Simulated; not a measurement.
# AgCl, PBE with spin-orbit coupling: a self-consistent calculation at fixed positions

Program: an electronic-structure code (development build), plane waves with its own PAW datasets. The cell is a known structure type with other elements put in, at an estimated volume. It was generated, and needn't be a real material.

## Input

Lengths are in Å, energies in eV and positions fractional. Keys for the starting density, mixing and convergence are left out.

```yaml
crystal:
  lattice:
    - [3.647408, 0.0, 0.0]
    - [0.0, 3.647408, 0.0]
    - [0.0, 0.0, 3.647408]
  atoms:
    - { symbol: Ag, position: [0.0, 0.0, 0.0] }
    - { symbol: Cl, position: [0.5, 0.5, 0.5] }
kpoints:
  mp_grid: { grid: [5, 5, 5], shift: [0.5, 0.5, 0.5] }
magnetization:
  noncollinear: true
  spin_orbit: true
scf:
  occupations: { method: gaussian, width: 0.0568 }
hamiltonian:
  pseudopotentials: { kind: paw_fr }
  xc: pbe
basis:
  ecutwfc: 420
```

## Result

- Free energy: -8672.8103 eV per cell, -4336.4051 eV per atom (its zero depends on the PAW datasets)
- Energy extrapolated to zero smearing: -8672.8103 eV per cell
- Valence electrons: 26
- k-points at the start of the run: 10
- Spin: spinor wavefunctions, with every site's spin moment under 0.01 μB

Electrons near each atom are the smooth valence density's integral over a sphere (radii in Å: Ag 1.40, Cl 1.28). The spheres may overlap, only waves up to 11 Å⁻¹ are summed, and the values aren't ionic charges.

| Atom | Electrons |
|---|---|
| Ag 1 | 17.68 |
| Cl 2 | 6.10 |

Long-wave Fourier components of the smooth valence density, as its integral over the cell times exp(-iG·r), in electrons:

| h k l | d, Å | Re | Im |
|---|---|---|---|
| 0 0 1 | 3.647 | 9.78 | 0.00 |
| 0 1 0 | 3.647 | 9.78 | 0.00 |
| 1 0 0 | 3.647 | 9.78 | 0.00 |
| 0 1 1 | 2.579 | 13.9 | 0.00 |
| 0 1 -1 | 2.579 | 13.9 | 0.00 |
| 1 0 1 | 2.579 | 13.9 | 0.00 |
| 1 0 -1 | 2.579 | 13.9 | 0.00 |
| 1 1 0 | 2.579 | 13.9 | 0.00 |
| 1 -1 0 | 2.579 | 13.9 | 0.00 |
| 1 1 1 | 2.106 | 7.49 | 0.00 |
| 1 1 -1 | 2.106 | 7.49 | 0.00 |
| 1 -1 1 | 2.106 | 7.49 | 0.00 |
| 1 -1 -1 | 2.106 | 7.49 | 0.00 |
| 0 0 2 | 1.824 | 8.34 | 0.00 |

This state isn't known to be the ground state.
